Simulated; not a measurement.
# Zn2Tl2O4, PBEsol: a self-consistent calculation at fixed positions

Program: an electronic-structure code (development build), plane waves with its own PAW datasets. The cell is a known structure type with other elements put in, then strained and with its atoms displaced. It was generated, and needn't be a real material.

## Input

Lengths are in Å, energies in eV and positions fractional. Keys for the starting density, mixing and convergence are left out.

```yaml
crystal:
  lattice:
    - [3.967164, 0.064779, 0.027716]
    - [1.889023, -5.659941, 0.122087]
    - [-0.040447, 0.1082, -5.690461]
  atoms:
    - { symbol: Zn, position: [0.309846, 0.375285, 0.747729] }
    - { symbol: Zn, position: [0.68508, 0.62102, 0.251715] }
    - { symbol: Tl, position: [0.990437, 0.033812, 0.755063] }
    - { symbol: Tl, position: [0.020552, 0.971414, 0.243897] }
    - { symbol: O, position: [0.120198, 0.761139, 0.997644] }
    - { symbol: O, position: [0.886474, 0.238093, 0.502154] }
    - { symbol: O, position: [0.87677, 0.235316, 0.002966] }
    - { symbol: O, position: [0.122384, 0.757242, 0.499235] }
kpoints:
  mp_grid: { grid: [5, 3, 3], shift: [0.0, 0.5, 0.0] }
magnetization:
  spin_polarized: false
scf:
  occupations: { method: cold, width: 0.0749 }
  lower_state_search: "off"
hamiltonian:
  pseudopotentials: { kind: paw }
  xc: pbesol
basis:
  ecutwfc: 420
```

## Result

- Free energy: -31381.8289 eV per cell, -3922.7286 eV per atom (its zero depends on the PAW datasets)
- Energy extrapolated to zero smearing: -31381.8272 eV per cell
- Valence electrons: 74
- k-points at the start of the run: 23
- Spin: not polarised

Electrons near each atom are the smooth valence density's integral over a sphere (radii in Å: Zn 1.40, Tl 1.40, O 0.95). The spheres may overlap, only waves up to 11 Å⁻¹ are summed, and the values aren't ionic charges.

| Atom | Electrons |
|---|---|
| Zn 1 | 10.85 |
| Zn 2 | 10.81 |
| Tl 3 | 12.43 |
| Tl 4 | 12.33 |
| O 5 | 5.75 |
| O 6 | 5.70 |
| O 7 | 5.79 |
| O 8 | 5.65 |

Long-wave Fourier components of the smooth valence density, as its integral over the cell times exp(-iG·r), in electrons:

| h k l | d, Å | Re | Im |
|---|---|---|---|
| 0 0 1 | 5.687 | 0.46 | 0.04 |
| 0 1 0 | 5.687 | 6.97 | -0.49 |
| 0 1 -1 | 4.101 | -15.8 | -0.08 |
| 0 1 1 | 3.946 | 17.5 | 0.13 |
| 1 0 0 | 3.784 | 24.4 | -0.85 |
| 1 1 0 | 3.706 | 24.3 | -0.97 |
| 1 0 -1 | 3.152 | -14.1 | -0.05 |
| 1 0 1 | 3.148 | 15.0 | 0.57 |
| 1 1 -1 | 3.143 | 15.4 | 0.70 |
| 1 1 1 | 3.068 | -13.5 | -0.32 |
| 0 0 2 | 2.844 | -11.9 | -0.24 |
| 0 2 0 | 2.843 | -4.94 | -0.82 |
| 1 -1 0 | 2.787 | 16.4 | 0.07 |
| 1 2 0 | 2.696 | 15.9 | -0.39 |

This state isn't known to be the ground state.
